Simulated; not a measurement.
# LaSi2Co2, PBE: a self-consistent calculation at fixed positions

Program: an electronic-structure code (development build), plane waves with its own PAW datasets. The cell is disordered. It was generated, and needn't be a real material.

## Input

Lengths are in Å, energies in eV and positions fractional. Keys for the starting density, mixing and convergence are left out.

```yaml
crystal:
  lattice:
    - [4.024621, -1.078552, 0.331335]
    - [0.037732, 4.608887, -0.275657]
    - [-0.392341, 0.574443, 4.40637]
  atoms:
    - { symbol: La, position: [0.501654, 0.913157, 0.245028] }
    - { symbol: Si, position: [0.460612, 0.268658, 0.724025] }
    - { symbol: Si, position: [0.777572, 0.492473, 0.318789] }
    - { symbol: Co, position: [0.156363, 0.313136, 0.18608] }
    - { symbol: Co, position: [0.118905, 0.601044, 0.738646] }
kpoints:
  mp_grid: { grid: [5, 4, 4], shift: [0.0, 0.0, 0.0] }
magnetization:
  spin_polarized: false
scf:
  occupations: { method: fermi_dirac }
  lower_state_search: "off"
hamiltonian:
  pseudopotentials: { kind: paw }
  xc: pbe
basis:
  ecutwfc: 420
```

## Result

- Free energy: -17772.0446 eV per cell, -3554.4089 eV per atom (its zero depends on the PAW datasets)
- Energy extrapolated to zero smearing: -17771.9575 eV per cell
- Valence electrons: 53
- k-points at the start of the run: 42
- Spin: not polarised

Electrons near each atom are the smooth valence density's integral over a sphere (radii in Å: La 1.40, Si 1.40, Co 1.39). The spheres may overlap, only waves up to 11 Å⁻¹ are summed, and the values aren't ionic charges.

| Atom | Electrons |
|---|---|
| La 1 | 8.69 |
| Si 2 | 3.54 |
| Si 3 | 4.13 |
| Co 4 | 17.12 |
| Co 5 | 16.70 |

Long-wave Fourier components of the smooth valence density, as its integral over the cell times exp(-iG·r), in electrons:

| h k l | d, Å | Re | Im |
|---|---|---|---|
| 0 1 0 | 4.457 | -14.3 | -3.73 |
| 0 0 1 | 4.449 | 3.55 | -5.47 |
| 1 0 0 | 4.041 | 10.7 | -20.0 |
| 1 -1 0 | 3.460 | -10.1 | 12.6 |
| 0 1 1 | 3.249 | -15.8 | -13.7 |
| 0 1 -1 | 3.057 | 14.6 | 3.40 |
| 1 0 -1 | 3.026 | 1.83 | -9.63 |
| 1 0 1 | 2.958 | 2.15 | 1.64 |
| 1 -1 -1 | 2.824 | -6.44 | 19.2 |
| 1 1 0 | 2.676 | -16.8 | 7.70 |
| 1 -1 1 | 2.647 | 12.6 | -10.3 |
| 1 1 1 | 2.315 | -18.2 | 8.14 |
| 1 1 -1 | 2.272 | 9.85 | -10.9 |
| 0 2 0 | 2.228 | -3.23 | -0.69 |

This state isn't known to be the ground state.
